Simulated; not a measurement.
# CuO6TeBa2, PBE +U: a self-consistent calculation at fixed positions

Program: an electronic-structure code (development build), plane waves with its own PAW datasets. The cell is strained, with displaced atoms. It was generated, and needn't be a real material.

## Input

Lengths are in Å, energies in eV and positions fractional. Keys for the starting density, mixing and convergence are left out.

```yaml
crystal:
  lattice:
    - [-0.00159, 5.554665, -0.00758]
    - [5.522537, -0.00159, 0.008369]
    - [2.754004, 2.782396, -4.260853]
  atoms:
    - { symbol: Cu, position: [0.999633, 0.000409, 0.005396] }
    - { symbol: O, position: [0.249315, 0.249777, 0.997448] }
    - { symbol: O, position: [0.261509, 0.750397, 1.8e-05] }
    - { symbol: O, position: [0.767759, 0.730986, 0.988243] }
    - { symbol: O, position: [0.747365, 0.235363, 0.010749] }
    - { symbol: Te, position: [0.502005, 0.515406, 0.980733] }
    - { symbol: O, position: [0.269212, 0.280702, 0.447163] }
    - { symbol: O, position: [0.706891, 0.726134, 0.574504] }
    - { symbol: Ba, position: [0.744815, 0.233284, 0.518612] }
    - { symbol: Ba, position: [0.256234, 0.768035, 0.501977] }
kpoints:
  mp_grid: { grid: [4, 4, 4], shift: [0.0, 0.0, 0.5] }
magnetization:
  spin_polarized: true
scf:
  occupations: { method: gaussian, width: 0.0158 }
hamiltonian:
  pseudopotentials: { kind: paw }
  xc: pbe
  hubbard:
    projectors: all-electron-ortho-atomic
    sites: [{ species: Cu, l: d, u_eff: 4.37 }]
basis:
  ecutwfc: 420
```

## Result

- Free energy: -28909.4485 eV per cell, -2890.9448 eV per atom (its zero depends on the PAW datasets)
- Energy extrapolated to zero smearing: -28909.4485 eV per cell
- Valence electrons: 91
- k-points at the start of the run: 32
- Spin: collinear
- Total spin moment of the cell: about 1.0 μB

Electrons near each atom are the smooth valence density's integral over a sphere (radii in Å: Cu 1.40, O 0.95, Te 1.40, Ba 1.40). The spheres may overlap, only waves up to 11 Å⁻¹ are summed, and the values aren't ionic charges. The spin moments are the program's own, from other spheres that don't overlap.

| Atom | Electrons | Spin moment, μB |
|---|---|---|
| Cu 1 | 18.87 | 0.65 |
| O 2 | 5.75 | 0.06 |
| O 3 | 5.81 | 0.04 |
| O 4 | 5.76 | 0.06 |
| O 5 | 5.71 | 0.07 |
| Te 6 | 15.67 | 0.01 |
| O 7 | 5.70 | 0.05 |
| O 8 | 5.91 | 0.02 |
| Ba 9 | 7.45 | 0.00 |
| Ba 10 | 7.45 | 0.00 |

Eigenvalues of the Hubbard occupation matrices (spin up; spin down):

- Cu 1 3d: 0.98 0.99 1.00 1.00 1.00; 0.38 0.98 1.00 1.00 1.00

Long-wave Fourier components of the smooth valence density, as its integral over the cell times exp(-iG·r), in electrons:

| h k l | d, Å | Re | Im |
|---|---|---|---|
| 1 0 1 | 4.659 | 2.39 | -1.75 |
| 1 0 0 | 4.648 | 2.13 | -0.01 |
| 0 1 0 | 4.641 | 3.94 | 1.08 |
| 0 1 1 | 4.628 | 0.59 | -0.70 |
| 0 0 1 | 4.261 | 27.9 | 2.34 |
| 1 -1 0 | 3.917 | 26.7 | 1.59 |
| 1 1 1 | 3.915 | 26.9 | -0.54 |
| 1 -1 1 | 2.890 | 20.9 | 1.10 |
| 1 1 0 | 2.883 | 20.9 | -1.37 |
| 1 1 2 | 2.883 | 21.2 | -1.30 |
| 1 -1 -1 | 2.878 | 21.1 | -1.71 |
| 2 0 1 | 2.777 | 19.8 | 2.02 |
| 0 2 1 | 2.761 | 19.7 | -4.42 |
| 1 0 2 | 2.532 | 10.6 | -3.00 |

This state isn't known to be the ground state.
